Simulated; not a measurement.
# RbRuF3, a composed functional: a self-consistent calculation at fixed positions

Program: an electronic-structure code (development build), plane waves with its own PAW datasets. The cell is a known structure type with other elements put in, at an estimated volume. It was generated, and needn't be a real material.

## Input

Lengths are in Å, energies in eV and positions fractional. Keys for the starting density, mixing and convergence are left out.

```yaml
crystal:
  lattice:
    - [4.17003049, 0.0, 0.0]
    - [0.0, 4.17003049, 0.0]
    - [0.0, 0.0, 4.17003049]
  atoms:
    - { symbol: Rb, position: [0.0, 0.0, 0.0] }
    - { symbol: Ru, position: [0.5, 0.5, 0.5], spin: 2.0 }
    - { symbol: F, position: [0.5, 0.5, 0.0] }
    - { symbol: F, position: [0.0, 0.5, 0.5] }
    - { symbol: F, position: [0.5, 0.0, 0.5] }
kpoints:
  mp_grid: { grid: [3, 3, 3], shift: [0, 0, 0] }
magnetization:
  spin_polarized: true
scf:
  occupations: { method: fermi_dirac }
hamiltonian:
  pseudopotentials: { kind: paw }
  xc: { preset: r2scan0, exx: 0.224 }
basis:
  ecutwfc: 500
```

## Result

The hybrid ran on the mesh above. Its free energy and density were then corrected to a 4×4×4 mesh, by adding the change that an r2SCAN run showed between the two meshes.

- Free energy: -11597.3723 eV per cell, -2319.4745 eV per atom (its zero depends on the PAW datasets)
- Valence electrons: 46
- k-points at the start of the run: 4
- Spin: collinear, with every site's spin moment under 0.01 μB

Electrons near each atom are the smooth valence density's integral over a sphere (radii in Å: Rb 1.40, Ru 1.40, F 0.96). The spheres may overlap, only waves up to 11 Å⁻¹ are summed, and the values aren't ionic charges.

| Atom | Electrons |
|---|---|
| Rb 1 | 7.48 |
| Ru 2 | 15.08 |
| F 3 | 6.79 |
| F 4 | 6.79 |
| F 5 | 6.79 |

Long-wave Fourier components of the smooth valence density, as its integral over the cell times exp(-iG·r), in electrons:

| h k l | d, Å | Re | Im |
|---|---|---|---|
| 0 0 1 | 4.170 | -12.4 | 0.00 |
| 0 1 0 | 4.170 | -12.4 | 0.00 |
| 1 0 0 | 4.170 | -12.4 | 0.00 |
| 0 1 1 | 2.949 | 8.06 | 0.00 |
| 0 1 -1 | 2.949 | 8.06 | 0.00 |
| 1 0 1 | 2.949 | 8.06 | 0.00 |
| 1 0 -1 | 2.949 | 8.06 | 0.00 |
| 1 1 0 | 2.949 | 8.06 | 0.00 |
| 1 -1 0 | 2.949 | 8.06 | 0.00 |
| 1 1 1 | 2.408 | 9.56 | 0.00 |
| 1 1 -1 | 2.408 | 9.56 | 0.00 |
| 1 -1 1 | 2.408 | 9.56 | 0.00 |
| 1 -1 -1 | 2.408 | 9.56 | 0.00 |
| 0 0 2 | 2.085 | 20.8 | 0.00 |

This state isn't known to be the ground state.
